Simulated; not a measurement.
# Ni2F4, PBE +U: a self-consistent calculation at fixed positions

Program: an electronic-structure code (development build), plane waves with its own PAW datasets. The cell is a known structure type with other elements put in, at an estimated volume. It was generated, and needn't be a real material.

## Input

Lengths are in Å, energies in eV and positions fractional. Keys for the starting density, mixing and convergence are left out.

```yaml
crystal:
  lattice:
    - [4.60000809, 0.0, 0.0]
    - [0.0, 4.60000809, 0.0]
    - [0.0, 0.0, 3.02382303]
  atoms:
    - { symbol: Ni, position: [0.0, 0.0, 0.0], spin: 2.0 }
    - { symbol: Ni, position: [0.5, 0.5, 0.5], spin: -2.0 }
    - { symbol: F, position: [0.304, 0.304, 0.0] }
    - { symbol: F, position: [0.696, 0.696, 0.0] }
    - { symbol: F, position: [0.804, 0.196, 0.5] }
    - { symbol: F, position: [0.196, 0.804, 0.5] }
kpoints:
  mp_grid: { grid: [4, 4, 6], shift: [0.0, 0.0, 0.0] }
magnetization:
  spin_polarized: true
scf:
  occupations: { method: gaussian, width: 0.0356 }
hamiltonian:
  pseudopotentials: { kind: paw }
  xc: pbe
  hubbard:
    projectors: all-electron-ortho-atomic
    sites: [{ species: Ni, l: d, u_eff: 5.02 }]
basis:
  ecutwfc: 420
```

## Result

- Free energy: -14910.5776 eV per cell, -2485.0963 eV per atom (its zero depends on the PAW datasets)
- Energy extrapolated to zero smearing: -14910.5776 eV per cell
- Valence electrons: 64
- k-points at the start of the run: 28
- Spin: collinear
- Total spin moment of the cell: about 0.0 μB

Electrons near each atom are the smooth valence density's integral over a sphere (radii in Å: Ni 1.38, F 0.96). The spheres may overlap, only waves up to 11 Å⁻¹ are summed, and the values aren't ionic charges. The spin moments are the program's own, from other spheres that don't overlap.

| Atom | Electrons | Spin moment, μB |
|---|---|---|
| Ni 1 | 17.78 | 1.72 |
| Ni 2 | 17.78 | -1.72 |
| F 3 | 6.76 | -0.03 |
| F 4 | 6.76 | -0.03 |
| F 5 | 6.76 | 0.03 |
| F 6 | 6.76 | 0.03 |

Long-wave Fourier components of the smooth valence density, as its integral over the cell times exp(-iG·r), in electrons:

| h k l | d, Å | Re | Im |
|---|---|---|---|
| 1 1 0 | 3.253 | 30.2 | 0.00 |
| 1 -1 0 | 3.253 | 30.2 | 0.00 |
| 0 1 1 | 2.527 | 18.0 | 0.00 |
| 0 1 -1 | 2.527 | 18.0 | 0.00 |
| 1 0 1 | 2.527 | 18.0 | 0.00 |
| 1 0 -1 | 2.527 | 18.0 | 0.00 |
| 0 2 0 | 2.300 | 9.04 | 0.00 |
| 2 0 0 | 2.300 | 9.04 | 0.00 |
| 1 1 1 | 2.215 | -15.7 | 0.00 |
| 1 1 -1 | 2.215 | -15.7 | 0.00 |
| 1 -1 1 | 2.215 | 15.7 | 0.00 |
| 1 -1 -1 | 2.215 | 15.7 | 0.00 |
| 1 2 0 | 2.057 | 9.75 | 0.00 |
| 1 -2 0 | 2.057 | -9.75 | 0.00 |

This state isn't known to be the ground state.
